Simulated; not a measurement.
# CdSe, PBE: a self-consistent calculation at fixed positions

Program: an electronic-structure code (development build), plane waves with its own PAW datasets. The cell is a slab in vacuum. It was generated, and needn't be a real material.

## Input

Lengths are in Å, energies in eV and positions fractional. Keys for the starting density, mixing and convergence are left out.

```yaml
crystal:
  lattice:
    - [4.40004, 0.0, 0.0]
    - [-0.057162, -4.266397, 0.0]
    - [0.0, 0.0, 18.32779209]
  atoms:
    - { symbol: Cd, position: [0.660509, 0.4471, 0.53721367] }
    - { symbol: Se, position: [0.112695, 0.333869, 0.46278633] }
kpoints:
  mp_grid: { grid: [4, 4, 1], shift: [0.0, 0.0, 0.0] }
magnetization:
  spin_polarized: false
scf:
  occupations: { method: fermi_dirac }
hamiltonian:
  pseudopotentials: { kind: paw }
  xc: pbe
basis:
  ecutwfc: 420
```

## Result

- Free energy: -13722.9177 eV per cell, -6861.4588 eV per atom (its zero depends on the PAW datasets)
- Energy extrapolated to zero smearing: -13722.9051 eV per cell
- Valence electrons: 36
- k-points at the start of the run: 10
- Spin: not polarised

Electrons near each atom are the smooth valence density's integral over a sphere (radii in Å: Cd 1.40, Se 1.40). The spheres may overlap, only waves up to 11 Å⁻¹ are summed, and the values aren't ionic charges.

| Atom | Electrons |
|---|---|
| Cd 1 | 18.62 |
| Se 2 | 14.85 |

Long-wave Fourier components of the smooth valence density, as its integral over the cell times exp(-iG·r), in electrons:

| h k l | d, Å | Re | Im |
|---|---|---|---|
| 0 0 1 | 18.328 | -34.6 | 0.82 |
| 0 0 2 | 9.164 | 30.6 | -1.56 |
| 0 0 3 | 6.109 | -24.8 | 2.16 |
| 0 0 4 | 4.582 | 17.9 | -2.56 |
| 1 0 0 | 4.400 | 1.51 | 5.03 |
| 1 0 1 | 4.278 | -6.50 | -9.10 |
| 1 0 -1 | 4.278 | 3.63 | -0.61 |
| 0 1 0 | 4.266 | -21.7 | -16.4 |
| 0 1 1 | 4.155 | 19.6 | 13.9 |
| 0 1 -1 | 4.155 | 22.2 | 17.8 |
| 1 0 2 | 3.966 | 10.8 | 12.4 |
| 1 0 -2 | 3.966 | -8.32 | -3.67 |
| 0 1 2 | 3.868 | -16.1 | -10.4 |
| 0 1 -2 | 3.868 | -21.1 | -17.9 |

This state isn't known to be the ground state.
